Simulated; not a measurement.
# I4Tl2Y2, r2SCAN: a self-consistent calculation at fixed positions

Program: an electronic-structure code (development build), plane waves with its own PAW datasets. The cell is a known structure type with other elements put in, then strained and with its atoms displaced. It was generated, and needn't be a real material.

## Input

Lengths are in Å, energies in eV and positions fractional. Keys for the starting density, mixing and convergence are left out.

```yaml
crystal:
  lattice:
    - [-4.139876, 3.970736, 4.072547]
    - [3.93532, -3.933818, 3.809636]
    - [4.533462, 4.327404, -4.032352]
  atoms:
    - { symbol: I, position: [0.676258, 0.207946, 0.906068] }
    - { symbol: I, position: [0.201534, 0.330709, 0.494909] }
    - { symbol: I, position: [0.323655, 0.811566, 0.135882] }
    - { symbol: I, position: [0.841763, 0.69106, 0.499753] }
    - { symbol: Tl, position: [0.252608, 0.26054, 0.011534] }
    - { symbol: Tl, position: [0.770717, 0.752077, 0.998184] }
    - { symbol: "Y", position: [0.261543, 0.749054, 0.483528] }
    - { symbol: "Y", position: [0.747906, 0.254257, 0.501634] }
kpoints:
  mp_grid: { grid: [3, 3, 3], shift: [0.5, 0.5, 0.0] }
magnetization:
  spin_polarized: false
scf:
  occupations: { method: methfessel_paxton, width: 0.0391 }
  lower_state_search: "off"
hamiltonian:
  pseudopotentials: { kind: paw }
  xc: r2scan
basis:
  ecutwfc: 500
```

## Result

- Free energy: -60753.0297 eV per cell, -7594.1287 eV per atom (its zero depends on the PAW datasets)
- Energy extrapolated to zero smearing: -60753.0298 eV per cell
- Valence electrons: 116
- k-points at the start of the run: 14
- Spin: not polarised

Electrons near each atom are the smooth valence density's integral over a sphere (radii in Å: I 1.40, Tl 1.40, Y 1.40). The spheres may overlap, only waves up to 11 Å⁻¹ are summed, and the values aren't ionic charges.

| Atom | Electrons |
|---|---|
| I 1 | 15.11 |
| I 2 | 15.19 |
| I 3 | 15.17 |
| I 4 | 15.20 |
| Tl 5 | 11.21 |
| Tl 6 | 11.21 |
| Y 7 | 8.98 |
| Y 8 | 8.91 |

Long-wave Fourier components of the smooth valence density, as its integral over the cell times exp(-iG·r), in electrons:

| h k l | d, Å | Re | Im |
|---|---|---|---|
| 0 0 1 | 6.203 | -3.23 | -4.92 |
| 1 0 -1 | 5.913 | -0.64 | 2.59 |
| 1 0 0 | 5.741 | -0.22 | -1.73 |
| 0 1 -1 | 5.665 | 1.13 | -1.84 |
| 1 -1 0 | 5.645 | -5.92 | -3.40 |
| 0 1 0 | 5.609 | -3.83 | 0.31 |
| 1 -1 -1 | 4.216 | -4.91 | -3.68 |
| 1 -1 1 | 4.135 | -0.02 | 1.24 |
| 1 1 -1 | 3.937 | 17.6 | -1.06 |
| 1 0 -2 | 3.562 | 28.1 | 3.65 |
| 0 1 -2 | 3.482 | -28.3 | -3.18 |
| 1 0 1 | 3.449 | -30.7 | 4.01 |
| 0 1 1 | 3.442 | 28.4 | -4.21 |
| 1 1 -2 | 3.369 | -8.20 | 8.00 |

This state isn't known to be the ground state.
